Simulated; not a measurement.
# AlMgSb, PBE: a self-consistent calculation at fixed positions

Program: an electronic-structure code (development build), plane waves with its own PAW datasets. The cell is a known structure type with other elements put in, then strained and with its atoms displaced. It was generated, and needn't be a real material.

## Input

Lengths are in Å, energies in eV and positions fractional. Keys for the starting density, mixing and convergence are left out.

```yaml
crystal:
  lattice:
    - [0.000397, 3.207284, 3.205978]
    - [3.209321, -0.001664, 3.208039]
    - [3.207607, 3.20763, 5.1e-05]
  atoms:
    - { symbol: Al, position: [0.279796, 0.238858, 0.287987] }
    - { symbol: Mg, position: [0.528256, 0.577049, 0.489122] }
    - { symbol: Sb, position: [0.997093, 0.953393, 0.036594] }
kpoints:
  mp_grid: { grid: [5, 5, 5], shift: [0.0, 0.0, 0.0] }
magnetization:
  spin_polarized: false
scf:
  occupations: { method: fermi_dirac }
  lower_state_search: "off"
hamiltonian:
  pseudopotentials: { kind: paw }
  xc: pbe
basis:
  ecutwfc: 420
```

## Result

- Free energy: -8944.8063 eV per cell, -2981.6021 eV per atom (its zero depends on the PAW datasets)
- Energy extrapolated to zero smearing: -8944.7890 eV per cell
- Valence electrons: 28
- k-points at the start of the run: 63
- Spin: not polarised

Electrons near each atom are the smooth valence density's integral over a sphere (radii in Å: Al 1.40, Mg 1.40, Sb 1.40). The spheres may overlap, only waves up to 11 Å⁻¹ are summed, and the values aren't ionic charges.

| Atom | Electrons |
|---|---|
| Al 1 | 2.23 |
| Mg 2 | 9.13 |
| Sb 3 | 13.23 |

Long-wave Fourier components of the smooth valence density, as its integral over the cell times exp(-iG·r), in electrons:

| h k l | d, Å | Re | Im |
|---|---|---|---|
| 0 1 0 | 3.706 | 3.17 | 5.61 |
| 1 1 1 | 3.704 | 4.23 | 6.09 |
| 0 0 1 | 3.704 | 2.11 | -3.87 |
| 1 0 0 | 3.703 | 2.55 | 0.57 |
| 1 0 1 | 3.208 | 15.8 | -2.47 |
| 0 1 1 | 3.208 | 15.4 | -2.25 |
| 1 1 0 | 3.207 | 14.0 | -1.54 |
| 1 -1 0 | 2.269 | 12.3 | 0.03 |
| 1 2 1 | 2.269 | 9.14 | -2.94 |
| 0 1 -1 | 2.269 | 11.0 | 0.13 |
| 1 1 2 | 2.268 | 12.1 | -4.13 |
| 2 1 1 | 2.267 | 11.1 | -3.64 |
| 1 0 -1 | 2.267 | 12.5 | 0.15 |
| 0 2 1 | 1.935 | 1.73 | 6.15 |

This state isn't known to be the ground state.
